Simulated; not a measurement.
# MnSb2O6, a composed functional: a self-consistent calculation at fixed positions

Program: an electronic-structure code (development build), plane waves with its own PAW datasets. The cell is strained, with displaced atoms. It was generated, and needn't be a real material.

## Input

Lengths are in Å, energies in eV and positions fractional. Keys for the starting density, mixing and convergence are left out.

```yaml
crystal:
  lattice:
    - [5.219869, 0.011803, 0.026035]
    - [-2.599708, 4.524184, -0.011221]
    - [0.023316, 0.001858, 4.673077]
  atoms:
    - { symbol: Mn, position: [0.974413, 0.959102, 0.011046] }
    - { symbol: Sb, position: [0.331304, 0.675536, 0.477216] }
    - { symbol: Sb, position: [0.670723, 0.317808, 0.482277] }
    - { symbol: O, position: [0.363454, 0.016268, 0.276088] }
    - { symbol: O, position: [0.994243, 0.341649, 0.269936] }
    - { symbol: O, position: [0.640178, 0.675253, 0.255903] }
    - { symbol: O, position: [0.995814, 0.64118, 0.722812] }
    - { symbol: O, position: [0.641144, 0.966606, 0.725696] }
    - { symbol: O, position: [0.357887, 0.382376, 0.71986] }
kpoints:
  mp_grid: { grid: [4, 4, 4], shift: [0.0, 0.5, 0.0] }
magnetization:
  spin_polarized: false
scf:
  occupations: { method: fermi_dirac, width: 0.1113 }
  lower_state_search: "off"
hamiltonian:
  pseudopotentials: { kind: paw }
  xc:
    exchange: { pbe: { weight: 1.0, kappa: 0.744, mu: 0.2732 } }
    correlation: pbesol
basis:
  ecutwfc: 420
```

## Result

- Free energy: -20422.7237 eV per cell, -2269.1915 eV per atom (its zero depends on the PAW datasets)
- Energy extrapolated to zero smearing: -20422.5744 eV per cell
- Valence electrons: 81
- k-points at the start of the run: 32
- Spin: not polarised

Electrons near each atom are the smooth valence density's integral over a sphere (radii in Å: Mn 1.40, Sb 1.40, O 0.95). The spheres may overlap, only waves up to 11 Å⁻¹ are summed, and the values aren't ionic charges.

| Atom | Electrons |
|---|---|
| Mn 1 | 14.11 |
| Sb 2 | 14.16 |
| Sb 3 | 13.86 |
| O 4 | 5.85 |
| O 5 | 5.79 |
| O 6 | 5.77 |
| O 7 | 5.72 |
| O 8 | 5.73 |
| O 9 | 5.69 |

Long-wave Fourier components of the smooth valence density, as its integral over the cell times exp(-iG·r), in electrons:

| h k l | d, Å | Re | Im |
|---|---|---|---|
| 0 0 1 | 4.673 | -14.6 | -3.75 |
| 1 0 0 | 4.532 | -1.58 | 2.47 |
| 0 1 0 | 4.530 | 0.15 | 4.34 |
| 1 -1 0 | 4.514 | -1.95 | 1.72 |
| 1 0 1 | 3.268 | 19.8 | 2.73 |
| 1 -1 1 | 3.260 | 21.9 | -0.34 |
| 0 1 1 | 3.254 | 17.1 | 1.72 |
| 0 1 -1 | 3.251 | 19.5 | 4.67 |
| 1 0 -1 | 3.239 | 19.5 | 1.64 |
| 1 -1 -1 | 3.233 | 21.7 | -2.26 |
| 1 1 0 | 2.619 | 11.4 | 3.72 |
| 2 -1 0 | 2.610 | 12.1 | -0.72 |
| 1 -2 0 | 2.609 | 14.3 | -5.20 |
| 0 0 2 | 2.337 | 1.59 | 1.01 |

This state isn't known to be the ground state.
